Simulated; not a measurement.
# Rb4Si2As4, a composed functional: a self-consistent calculation at fixed positions

Program: an electronic-structure code (development build), plane waves with its own PAW datasets. The cell is a known structure type with other elements put in, then strained and with its atoms displaced. It was generated, and needn't be a real material.

## Input

Lengths are in Å, energies in eV and positions fractional. Keys for the starting density, mixing and convergence are left out.

```yaml
crystal:
  lattice:
    - [-0.021225, 0.045465, 6.710279]
    - [7.204182, -3.508838, 3.307485]
    - [7.355113, 3.754681, -3.352228]
  atoms:
    - { symbol: Rb, position: [0.355658, 0.98563, 0.727411] }
    - { symbol: Rb, position: [0.703384, 0.000321, 0.316895] }
    - { symbol: Rb, position: [0.188782, 0.674035, 0.006467] }
    - { symbol: Rb, position: [0.858365, 0.284614, 0.024092] }
    - { symbol: Si, position: [0.307855, 0.464858, 0.499861] }
    - { symbol: Si, position: [0.751528, 0.503279, 0.498353] }
    - { symbol: As, position: [0.287181, 0.795385, 0.422914] }
    - { symbol: As, position: [0.647818, 0.207307, 0.568255] }
    - { symbol: As, position: [0.130736, 0.431335, 0.758877] }
    - { symbol: As, position: [0.849567, 0.539505, 0.267336] }
kpoints:
  mp_grid: { grid: [4, 3, 3], shift: [0.5, 0.0, 0.0] }
magnetization:
  spin_polarized: false
scf:
  occupations: { method: fermi_dirac }
  lower_state_search: "off"
hamiltonian:
  pseudopotentials: { kind: paw }
  xc:
    exchange: { pbe: { weight: 1.0, kappa: 0.968, mu: 0.2206 } }
    correlation: pbe
basis:
  ecutwfc: 420
```

## Result

- Free energy: -33791.9796 eV per cell, -3379.1980 eV per atom (its zero depends on the PAW datasets)
- Energy extrapolated to zero smearing: -33791.9726 eV per cell
- Valence electrons: 104
- k-points at the start of the run: 18
- Spin: not polarised

Electrons near each atom are the smooth valence density's integral over a sphere (radii in Å: Rb 1.40, Si 1.40, As 1.40). The spheres may overlap, only waves up to 11 Å⁻¹ are summed, and the values aren't ionic charges.

| Atom | Electrons |
|---|---|
| Rb 1 | 7.46 |
| Rb 2 | 7.47 |
| Rb 3 | 7.45 |
| Rb 4 | 7.46 |
| Si 5 | 3.25 |
| Si 6 | 3.17 |
| As 7 | 13.90 |
| As 8 | 14.17 |
| As 9 | 13.99 |
| As 10 | 14.06 |

Long-wave Fourier components of the smooth valence density, as its integral over the cell times exp(-iG·r), in electrons:

| h k l | d, Å | Re | Im |
|---|---|---|---|
| 0 1 1 | 7.276 | 10.7 | 1.04 |
| 0 0 1 | 6.622 | -21.0 | -1.48 |
| 0 1 0 | 6.440 | -14.6 | -3.02 |
| 1 0 -1 | 6.109 | -3.22 | 0.59 |
| 1 1 0 | 6.078 | 0.54 | 1.04 |
| 1 0 0 | 4.976 | 5.44 | -0.94 |
| 1 1 -1 | 4.908 | 2.35 | 2.30 |
| 1 1 1 | 4.144 | -17.3 | -10.0 |
| 1 0 -2 | 4.123 | -23.3 | -5.48 |
| 0 1 2 | 4.107 | -9.74 | -0.30 |
| 1 -1 -1 | 4.072 | 22.0 | 7.87 |
| 1 2 0 | 4.017 | 27.7 | 8.64 |
| 0 2 1 | 3.978 | -6.95 | -3.13 |
| 1 -1 -2 | 3.943 | -4.49 | 0.31 |

This state isn't known to be the ground state.
